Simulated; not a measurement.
# La2As4, PBE: a self-consistent calculation at fixed positions

Program: an electronic-structure code (development build), plane waves with its own PAW datasets. The cell is a known structure type with other elements put in, at an estimated volume. It was generated, and needn't be a real material.

## Input

Lengths are in Å, energies in eV and positions fractional. Keys for the starting density, mixing and convergence are left out.

```yaml
crystal:
  lattice:
    - [0.0, 4.055211, 4.055211]
    - [4.055211, 0.0, 4.055211]
    - [4.055211, 4.055211, 0.0]
  atoms:
    - { symbol: La, position: [0.0, 0.0, 0.0] }
    - { symbol: La, position: [0.25, 0.25, 0.25] }
    - { symbol: As, position: [0.625, 0.625, 0.625] }
    - { symbol: As, position: [0.125, 0.625, 0.625] }
    - { symbol: As, position: [0.625, 0.625, 0.125] }
    - { symbol: As, position: [0.625, 0.125, 0.625] }
kpoints:
  mp_grid: { grid: [4, 4, 4], shift: [0.0, 0.0, 0.0] }
magnetization:
  spin_polarized: false
scf:
  occupations: { method: gaussian, width: 0.0887 }
  lower_state_search: "off"
hamiltonian:
  pseudopotentials: { kind: paw }
  xc: pbe
basis:
  ecutwfc: 420
```

## Result

- Free energy: -31927.8807 eV per cell, -5321.3135 eV per atom (its zero depends on the PAW datasets)
- Energy extrapolated to zero smearing: -31927.8554 eV per cell
- Valence electrons: 82
- k-points at the start of the run: 8
- Spin: not polarised

Electrons near each atom are the smooth valence density's integral over a sphere (radii in Å: La 1.40, As 1.40). The spheres may overlap, only waves up to 11 Å⁻¹ are summed, and the values aren't ionic charges.

| Atom | Electrons |
|---|---|
| La 1 | 8.29 |
| La 2 | 8.29 |
| As 3 | 13.96 |
| As 4 | 13.96 |
| As 5 | 13.96 |
| As 6 | 13.96 |

Long-wave Fourier components of the smooth valence density, as its integral over the cell times exp(-iG·r), in electrons:

| h k l | d, Å | Re | Im |
|---|---|---|---|
| 0 0 1 | 4.683 | -10.7 | 10.7 |
| 0 1 0 | 4.683 | -10.7 | 10.7 |
| 1 0 0 | 4.683 | -10.7 | 10.7 |
| 1 1 1 | 4.683 | -10.7 | -10.7 |
| 1 2 1 | 2.868 | 7.21 | 0.00 |
| 2 1 1 | 2.868 | 7.21 | 0.00 |
| 0 1 -1 | 2.868 | 7.21 | 0.00 |
| 1 0 -1 | 2.868 | 7.21 | 0.00 |
| 1 1 2 | 2.868 | 7.21 | 0.00 |
| 1 -1 0 | 2.868 | 7.21 | 0.00 |
| 0 1 2 | 2.445 | 14.9 | 14.9 |
| 0 2 1 | 2.445 | 14.9 | 14.9 |
| 1 0 2 | 2.445 | 14.9 | 14.9 |
| 1 1 -1 | 2.445 | 14.9 | -14.9 |

This state isn't known to be the ground state.
